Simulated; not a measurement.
# Gd3NIn, a composed functional +U: a self-consistent calculation at fixed positions

Program: an electronic-structure code (development build), plane waves with its own PAW datasets. The cell is strained, with displaced atoms. It was generated, and needn't be a real material.

## Input

Lengths are in Å, energies in eV and positions fractional. Keys for the starting density, mixing and convergence are left out.

```yaml
crystal:
  lattice:
    - [4.728164, -0.035365, 0.00827]
    - [-0.035365, 4.625584, 0.060542]
    - [0.00827, 0.060542, 4.7004]
  atoms:
    - { symbol: Gd, position: [0.52205, 0.509566, 0.992806] }
    - { symbol: Gd, position: [0.014466, 0.467064, 0.482933] }
    - { symbol: Gd, position: [0.502886, 0.00627, 0.488631] }
    - { symbol: "N", position: [0.511108, 0.533105, 0.498875] }
    - { symbol: In, position: [0.000104, 0.016672, 0.009371] }
kpoints:
  mp_grid: { grid: [4, 4, 4], shift: [0.0, 0.0, 0.5] }
magnetization:
  spin_polarized: false
scf:
  occupations: { method: gaussian, width: 0.2486 }
hamiltonian:
  pseudopotentials: { kind: paw }
  xc: { exchange: r2scan, correlation: pbe }
  hubbard: { projectors: atomic, sites: [{ species: Gd, l: f, u_eff: 7.2 }] }
basis:
  ecutwfc: 500
```

## Result

- Free energy: -34008.3096 eV per cell, -6801.6619 eV per atom (its zero depends on the PAW datasets)
- Energy extrapolated to zero smearing: -34008.2344 eV per cell
- Valence electrons: 72
- k-points at the start of the run: 32
- Spin: not polarised

Electrons near each atom are the smooth valence density's integral over a sphere (radii in Å: Gd 1.40, N 1.02, In 1.40). The spheres may overlap, only waves up to 11 Å⁻¹ are summed, and the values aren't ionic charges.

| Atom | Electrons |
|---|---|
| Gd 1 | 16.17 |
| Gd 2 | 16.16 |
| Gd 3 | 16.21 |
| N 4 | 5.03 |
| In 5 | 11.66 |

Eigenvalues of the Hubbard occupation matrices (for one spin):

- Gd 1 4f: 0.00 0.00 0.01 0.97 0.98 0.98 0.99
- Gd 2 4f: 0.00 0.00 0.01 0.97 0.98 0.98 0.99
- Gd 3 4f: 0.00 0.01 0.01 0.94 0.98 0.99 0.99

Long-wave Fourier components of the smooth valence density, as its integral over the cell times exp(-iG·r), in electrons:

| h k l | d, Å | Re | Im |
|---|---|---|---|
| 1 0 0 | 4.728 | -8.23 | 1.23 |
| 0 0 1 | 4.699 | -8.22 | -2.51 |
| 0 1 0 | 4.624 | -7.91 | -2.71 |
| 0 1 1 | 3.340 | -0.14 | 1.22 |
| 1 0 1 | 3.339 | 0.56 | 0.76 |
| 1 -1 0 | 3.331 | 0.99 | 3.65 |
| 1 0 -1 | 3.326 | 0.94 | 3.54 |
| 1 1 0 | 3.281 | 0.29 | -4.83 |
| 0 1 -1 | 3.254 | 0.56 | 2.38 |
| 1 -1 -1 | 2.738 | 32.2 | -4.86 |
| 1 1 1 | 2.717 | 32.5 | 0.56 |
| 1 -1 1 | 2.697 | 32.4 | -1.43 |
| 1 1 -1 | 2.664 | 32.0 | -2.88 |
| 2 0 0 | 2.364 | 33.5 | -4.52 |

This state isn't known to be the ground state.
